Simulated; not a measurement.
# ErFe2Ga2, a composed functional: a self-consistent calculation at fixed positions

Program: an electronic-structure code (development build), plane waves with its own PAW datasets. The cell is a known structure type with other elements put in, at an estimated volume. It was generated, and needn't be a real material.

## Input

Lengths are in Å, energies in eV and positions fractional. Keys for the starting density, mixing and convergence are left out.

```yaml
crystal:
  lattice:
    - [0.0, 3.8709, 0.0]
    - [3.8709, 0.0, 0.0]
    - [1.93545, 1.93545, -5.173396]
  atoms:
    - { symbol: Er, position: [0.0, 0.0, 0.0] }
    - { symbol: Fe, position: [0.75, 0.25, 0.5] }
    - { symbol: Fe, position: [0.25, 0.75, 0.5] }
    - { symbol: Ga, position: [0.375, 0.375, 0.25] }
    - { symbol: Ga, position: [0.625, 0.625, 0.75] }
kpoints:
  mp_grid: { grid: [5, 5, 4], shift: [0.5, 0.5, 0.5] }
magnetization:
  spin_polarized: false
scf:
  occupations: { method: fermi_dirac }
  lower_state_search: "off"
hamiltonian:
  pseudopotentials: { kind: paw }
  xc: { exchange: { pbe: 0.85, slater: 0.15 }, correlation: lyp }
basis:
  ecutwfc: 420
```

## Result

- Free energy: -28499.7512 eV per cell, -5699.9502 eV per atom (its zero depends on the PAW datasets)
- Energy extrapolated to zero smearing: -28499.3751 eV per cell
- Valence electrons: 80
- k-points at the start of the run: 30
- Spin: not polarised

Electrons near each atom are the smooth valence density's integral over a sphere (radii in Å: Er 1.40, Fe 1.40, Ga 1.40). The spheres may overlap, only waves up to 11 Å⁻¹ are summed, and the values aren't ionic charges.

| Atom | Electrons |
|---|---|
| Er 1 | 20.06 |
| Fe 2 | 15.94 |
| Fe 3 | 15.94 |
| Ga 4 | 12.69 |
| Ga 5 | 12.69 |

Long-wave Fourier components of the smooth valence density, as its integral over the cell times exp(-iG·r), in electrons:

| h k l | d, Å | Re | Im |
|---|---|---|---|
| 0 0 1 | 5.173 | -9.74 | 0.00 |
| 0 1 0 | 3.626 | 2.05 | 0.00 |
| 0 1 1 | 3.626 | 2.05 | 0.00 |
| 1 0 0 | 3.626 | 2.05 | 0.00 |
| 1 0 1 | 3.626 | 2.05 | 0.00 |
| 1 1 1 | 2.737 | 9.26 | 0.00 |
| 1 -1 0 | 2.737 | 9.26 | 0.00 |
| 0 0 2 | 2.587 | 17.1 | 0.00 |
| 0 1 2 | 2.575 | 24.8 | 0.00 |
| 0 1 -1 | 2.575 | 24.8 | 0.00 |
| 1 0 2 | 2.575 | 24.8 | 0.00 |
| 1 0 -1 | 2.575 | 24.8 | 0.00 |
| 1 1 0 | 2.419 | 32.2 | 0.00 |
| 1 1 2 | 2.419 | 32.2 | 0.00 |

This state isn't known to be the ground state.
